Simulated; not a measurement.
# In4S8Mn2, a composed functional: a self-consistent calculation at fixed positions

Program: an electronic-structure code (development build), plane waves with its own PAW datasets. The cell matches entry 1538640 of the Crystallography Open Database, at 1.020 times its volume per atom.

## Input

Lengths are in Å, energies in eV and positions fractional. Keys for the starting density, mixing and convergence are left out.

```yaml
crystal:
  lattice:
    - [0.0, 5.39090424, 5.39090424]
    - [5.39090424, 0.0, 5.39090424]
    - [5.39090424, 5.39090424, 0.0]
  atoms:
    - { symbol: In, position: [0.625, 0.625, 0.625] }
    - { symbol: In, position: [0.125, 0.625, 0.625] }
    - { symbol: In, position: [0.625, 0.625, 0.125] }
    - { symbol: In, position: [0.625, 0.125, 0.625] }
    - { symbol: S, position: [0.38, 0.38, 0.38] }
    - { symbol: S, position: [0.39, 0.87, 0.87] }
    - { symbol: S, position: [0.38, 0.38, 0.86] }
    - { symbol: S, position: [0.87, 0.39, 0.87] }
    - { symbol: S, position: [0.86, 0.38, 0.38] }
    - { symbol: S, position: [0.87, 0.87, 0.87] }
    - { symbol: S, position: [0.38, 0.86, 0.38] }
    - { symbol: S, position: [0.87, 0.87, 0.39] }
    - { symbol: Mn, position: [0.0, 0.0, 0.0] }
    - { symbol: Mn, position: [0.25, 0.25, 0.25] }
kpoints:
  mp_grid: { grid: [3, 3, 3], shift: [0.0, 0.0, 0.0] }
magnetization:
  spin_polarized: false
scf:
  occupations: { method: fermi_dirac, width: 0.0166 }
  lower_state_search: "off"
hamiltonian:
  pseudopotentials: { kind: paw }
  xc: { exchange: { rpw86: 0.6, b88: 0.4 }, correlation: lda }
basis:
  ecutwfc: 420
```

## Result

- Free energy: -38080.9521 eV per cell, -2720.0680 eV per atom (its zero depends on the PAW datasets)
- Energy extrapolated to zero smearing: -38080.9401 eV per cell
- Valence electrons: 130
- k-points at the start of the run: 4
- Spin: not polarised

Electrons near each atom are the smooth valence density's integral over a sphere (radii in Å: In 1.40, S 1.32, Mn 1.40). The spheres may overlap, only waves up to 11 Å⁻¹ are summed, and the values aren't ionic charges.

| Atom | Electrons |
|---|---|
| In 1 | 11.43 |
| In 2 | 11.43 |
| In 3 | 11.43 |
| In 4 | 11.43 |
| S 5 | 5.38 |
| S 6 | 5.38 |
| S 7 | 5.38 |
| S 8 | 5.38 |
| S 9 | 5.38 |
| S 10 | 5.38 |
| S 11 | 5.38 |
| S 12 | 5.38 |
| Mn 13 | 14.19 |
| Mn 14 | 14.19 |

Long-wave Fourier components of the smooth valence density, as its integral over the cell times exp(-iG·r), in electrons:

| h k l | d, Å | Re | Im |
|---|---|---|---|
| 0 0 1 | 6.225 | -3.47 | 3.47 |
| 0 1 0 | 6.225 | -3.47 | 3.47 |
| 1 0 0 | 6.225 | -3.47 | 3.47 |
| 1 1 1 | 6.225 | -3.47 | -3.47 |
| 0 1 -1 | 3.812 | 23.4 | 0.00 |
| 1 0 -1 | 3.812 | 23.4 | 0.00 |
| 1 1 2 | 3.812 | 23.4 | 0.00 |
| 1 -1 0 | 3.812 | 23.4 | 0.00 |
| 1 2 1 | 3.812 | 23.4 | 0.00 |
| 2 1 1 | 3.812 | 23.4 | 0.00 |
| 0 1 2 | 3.251 | 22.0 | 22.0 |
| 0 2 1 | 3.251 | 22.0 | 22.0 |
| 1 0 2 | 3.251 | 22.0 | 22.0 |
| 1 1 -1 | 3.251 | 22.0 | -22.0 |

This state isn't known to be the ground state.
